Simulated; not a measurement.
# N2B2Ca, r2SCAN: a self-consistent calculation at fixed positions

Program: an electronic-structure code (development build), plane waves with its own PAW datasets. The cell is a crystal's, with a point defect. It was generated, and needn't be a real material.

## Input

Lengths are in Å, energies in eV and positions fractional. Keys for the starting density, mixing and convergence are left out.

```yaml
crystal:
  lattice:
    - [1.583472, 2.582513, 0.03461]
    - [-1.478004, 2.52162, 0.006609]
    - [0.074632, 0.063429, 7.947339]
  atoms:
    - { symbol: "N", position: [0.047684, 0.953589, 0.994887] }
    - { symbol: "N", position: [0.016664, 0.023721, 0.50255] }
    - { symbol: B, position: [0.368973, 0.381165, 0.048259] }
    - { symbol: B, position: [0.587782, 0.697859, 0.941507] }
    - { symbol: Ca, position: [0.662334, 0.530722, 0.30552] }
kpoints:
  mp_grid: { grid: [7, 7, 3], shift: [0.5, 0.5, 0.5] }
magnetization:
  spin_polarized: false
scf:
  occupations: { method: fermi_dirac }
  lower_state_search: "off"
hamiltonian:
  pseudopotentials: { kind: paw }
  xc: r2scan
basis:
  ecutwfc: 500
```

## Result

- Free energy: -2894.2388 eV per cell, -578.8478 eV per atom (its zero depends on the PAW datasets)
- Energy extrapolated to zero smearing: -2894.1853 eV per cell
- Valence electrons: 26
- k-points at the start of the run: 74
- Spin: not polarised

Electrons near each atom are the smooth valence density's integral over a sphere (radii in Å: N 1.02, B 1.15, Ca 1.40). The spheres may overlap, only waves up to 11 Å⁻¹ are summed, and the values aren't ionic charges.

| Atom | Electrons |
|---|---|
| N 1 | 5.13 |
| N 2 | 4.41 |
| B 3 | 3.56 |
| B 4 | 3.40 |
| Ca 5 | 9.01 |

Long-wave Fourier components of the smooth valence density, as its integral over the cell times exp(-iG·r), in electrons:

| h k l | d, Å | Re | Im |
|---|---|---|---|
| 0 0 1 | 7.946 | 1.75 | -8.01 |
| 0 0 2 | 3.973 | 5.46 | 4.48 |
| 1 0 0 | 2.671 | 1.43 | 2.82 |
| 0 0 3 | 2.648 | 5.54 | 2.91 |
| 0 1 0 | 2.578 | -0.32 | 1.44 |
| 1 0 1 | 2.551 | 2.74 | 0.29 |
| 1 1 0 | 2.550 | 7.20 | -5.20 |
| 1 0 -1 | 2.514 | -4.17 | -4.68 |
| 0 1 -1 | 2.458 | 0.22 | -3.57 |
| 0 1 1 | 2.447 | 0.89 | 5.60 |
| 1 1 1 | 2.439 | -4.08 | 0.81 |
| 1 1 -1 | 2.417 | 2.99 | 3.65 |
| 1 0 2 | 2.242 | 2.62 | -5.10 |
| 1 0 -2 | 2.193 | 8.01 | -2.49 |

This state isn't known to be the ground state.
